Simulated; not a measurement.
# S4Ti2Cu2, r2SCAN +U with spin-orbit coupling: a self-consistent calculation at fixed positions

Program: an electronic-structure code (development build), plane waves with its own PAW datasets. The cell is a known structure type with other elements put in, at an estimated volume. It was generated, and needn't be a real material.

## Input

Lengths are in Å, energies in eV and positions fractional. Keys for the starting density, mixing and convergence are left out.

```yaml
crystal:
  lattice:
    - [0.0, 5.270902, 0.0]
    - [5.270902, 0.0, 0.0]
    - [2.635451, 2.635451, -5.169691]
  atoms:
    - { symbol: S, position: [0.375, 0.395, 0.75] }
    - { symbol: S, position: [0.605, 0.125, 0.25] }
    - { symbol: S, position: [0.875, 0.855, 0.75] }
    - { symbol: S, position: [0.145, 0.625, 0.25] }
    - { symbol: Ti, position: [0.5, 0.5, 0.0], spin: 1, spin_axis: [0.0, 1.0, 0.0] }
    - { symbol: Ti, position: [0.25, 0.75, 0.5], spin: 1, spin_axis: [0.0, 1.0, 0.0] }
    - { symbol: Cu, position: [0.0, 0.0, 0.0], spin: 1, spin_axis: [0.0, 1.0, 0.0] }
    - { symbol: Cu, position: [0.75, 0.25, 0.5], spin: 1, spin_axis: [0.0, 1.0, 0.0] }
kpoints:
  mp_grid: { grid: [4, 4, 4], shift: [0.0, 0.0, 0.0] }
magnetization:
  noncollinear: true
  spin_orbit: true
scf:
  occupations: { method: fermi_dirac }
hamiltonian:
  pseudopotentials: { kind: paw_fr }
  xc: r2scan
  hubbard:
    projectors: all-electron-ortho-atomic
    sites:
      - { species: Cu, l: d, u_eff: 4.77 }
      - { species: Ti, l: d, u_eff: 2.26 }
basis:
  ecutwfc: 500
```

## Result

- Free energy: -21890.5051 eV per cell, -2736.3131 eV per atom (its zero depends on the PAW datasets)
- Energy extrapolated to zero smearing: -21890.5026 eV per cell
- Valence electrons: 86
- k-points at the start of the run: 26
- Spin: spinor wavefunctions
- Total spin moment of the cell: about (0.0, 2.0, 0.0) μB

Electrons near each atom are the smooth valence density's integral over a sphere (radii in Å: S 1.32, Ti 1.40, Cu 1.40). The spheres may overlap, only waves up to 11 Å⁻¹ are summed, and the values aren't ionic charges. The spin moments are the program's own, under a smooth weight round each atom that overlaps its neighbours', so an atom can show some of a neighbour's spin and they needn't add up to the total.

| Atom | Electrons | Spin moment (x, y, z), μB |
|---|---|---|
| S 1 | 5.72 | 0.00, 0.03, 0.00 |
| S 2 | 5.72 | 0.00, 0.03, 0.00 |
| S 3 | 5.72 | 0.00, 0.03, 0.00 |
| S 4 | 5.72 | 0.00, 0.03, 0.00 |
| Ti 5 | 11.58 | 0.00, 0.81, 0.00 |
| Ti 6 | 11.58 | 0.00, 0.81, 0.00 |
| Cu 7 | 18.71 | 0.00, 0.00, 0.00 |
| Cu 8 | 18.71 | 0.00, 0.00, 0.00 |

Eigenvalues of the Hubbard occupation matrices (spin and orbital together):

- Ti 5 3d: 0.09 0.12 0.15 0.20 0.22 0.22 0.23 0.30 0.30 0.91
- Ti 6 3d: 0.09 0.12 0.15 0.20 0.22 0.22 0.23 0.30 0.30 0.91
- Cu 7 3d: 0.98 0.98 0.98 0.98 0.98 0.98 0.99 0.99 0.99 0.99
- Cu 8 3d: 0.98 0.98 0.98 0.98 0.98 0.98 0.99 0.99 0.99 0.99

Long-wave Fourier components of the smooth valence density, as its integral over the cell times exp(-iG·r), in electrons:

| h k l | d, Å | Re | Im |
|---|---|---|---|
| 0 1 0 | 4.696 | 6.66 | -6.66 |
| 0 1 1 | 4.696 | 6.66 | 6.66 |
| 1 0 0 | 4.696 | 6.66 | 6.66 |
| 1 0 1 | 4.696 | 6.66 | -6.66 |
| 1 1 0 | 3.023 | 44.0 | 10.9 |
| 1 1 2 | 3.023 | 44.0 | -10.9 |
| 1 -1 1 | 3.023 | 44.0 | 10.9 |
| 1 -1 -1 | 3.023 | 44.0 | -10.9 |
| 0 1 2 | 2.885 | 7.72 | -7.72 |
| 0 1 -1 | 2.885 | 7.72 | 7.72 |
| 1 0 2 | 2.885 | 7.72 | 7.72 |
| 1 0 -1 | 2.885 | 7.72 | -7.72 |
| 0 2 1 | 2.635 | 32.5 | 0.00 |
| 2 0 1 | 2.635 | 32.5 | 0.00 |

This state isn't known to be the ground state.
